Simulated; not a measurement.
# B4Ba, a composed functional: a self-consistent calculation at fixed positions

Program: an electronic-structure code (development build), plane waves with its own PAW datasets. The cell is a known structure type with other elements put in, at an estimated volume. It was generated, and needn't be a real material.

## Input

Lengths are in Å, energies in eV and positions fractional. Keys for the starting density, mixing and convergence are left out.

```yaml
crystal:
  lattice:
    - [0.0, 3.771703, 0.0]
    - [3.771703, 0.0, 0.0]
    - [1.885852, 1.885852, -4.470626]
  atoms:
    - { symbol: B, position: [0.75, 0.25, 0.5] }
    - { symbol: B, position: [0.25, 0.75, 0.5] }
    - { symbol: B, position: [0.377, 0.377, 0.246] }
    - { symbol: B, position: [0.623, 0.623, 0.754] }
    - { symbol: Ba, position: [0.0, 0.0, 0.0] }
kpoints:
  mp_grid: { grid: [3, 3, 3], shift: [0, 0, 0] }
magnetization:
  spin_polarized: false
scf:
  occupations: { method: cold, width: 0.0383 }
hamiltonian:
  pseudopotentials: { kind: paw }
  xc: { preset: r2scan0, exx: 0.119 }
basis:
  ecutwfc: 500
```

## Result

The hybrid ran on the mesh above. Its free energy and density were then corrected to a 5×5×4 mesh, by adding the change that an r2SCAN run showed between the two meshes.

- Free energy: -6585.9143 eV per cell, -1317.1829 eV per atom (its zero depends on the PAW datasets)
- Valence electrons: 22
- k-points at the start of the run: 6
- Spin: not polarised

Electrons near each atom are the smooth valence density's integral over a sphere (radii in Å: B 1.15, Ba 1.40). The spheres may overlap, only waves up to 11 Å⁻¹ are summed, and the values aren't ionic charges.

| Atom | Electrons |
|---|---|
| B 1 | 2.40 |
| B 2 | 2.40 |
| B 3 | 2.52 |
| B 4 | 2.52 |
| Ba 5 | 7.62 |

Long-wave Fourier components of the smooth valence density, as its integral over the cell times exp(-iG·r), in electrons:

| h k l | d, Å | Re | Im |
|---|---|---|---|
| 0 0 1 | 4.471 | 2.02 | 0.00 |
| 0 1 1 | 3.475 | 2.03 | 0.00 |
| 1 0 1 | 3.475 | 2.03 | 0.00 |
| 0 1 0 | 3.475 | 2.03 | 0.00 |
| 1 0 0 | 3.475 | 2.03 | 0.00 |
| 1 1 1 | 2.667 | 2.66 | 0.00 |
| 1 -1 0 | 2.667 | 2.64 | 0.00 |
| 0 1 2 | 2.338 | 2.89 | 0.00 |
| 0 1 -1 | 2.338 | 2.89 | 0.00 |
| 1 0 2 | 2.338 | 2.89 | 0.00 |
| 1 0 -1 | 2.338 | 2.89 | 0.00 |
| 1 1 0 | 2.290 | 3.16 | 0.00 |
| 1 1 2 | 2.290 | 3.16 | 0.00 |
| 1 -1 1 | 2.290 | 3.16 | 0.00 |

This state isn't known to be the ground state.
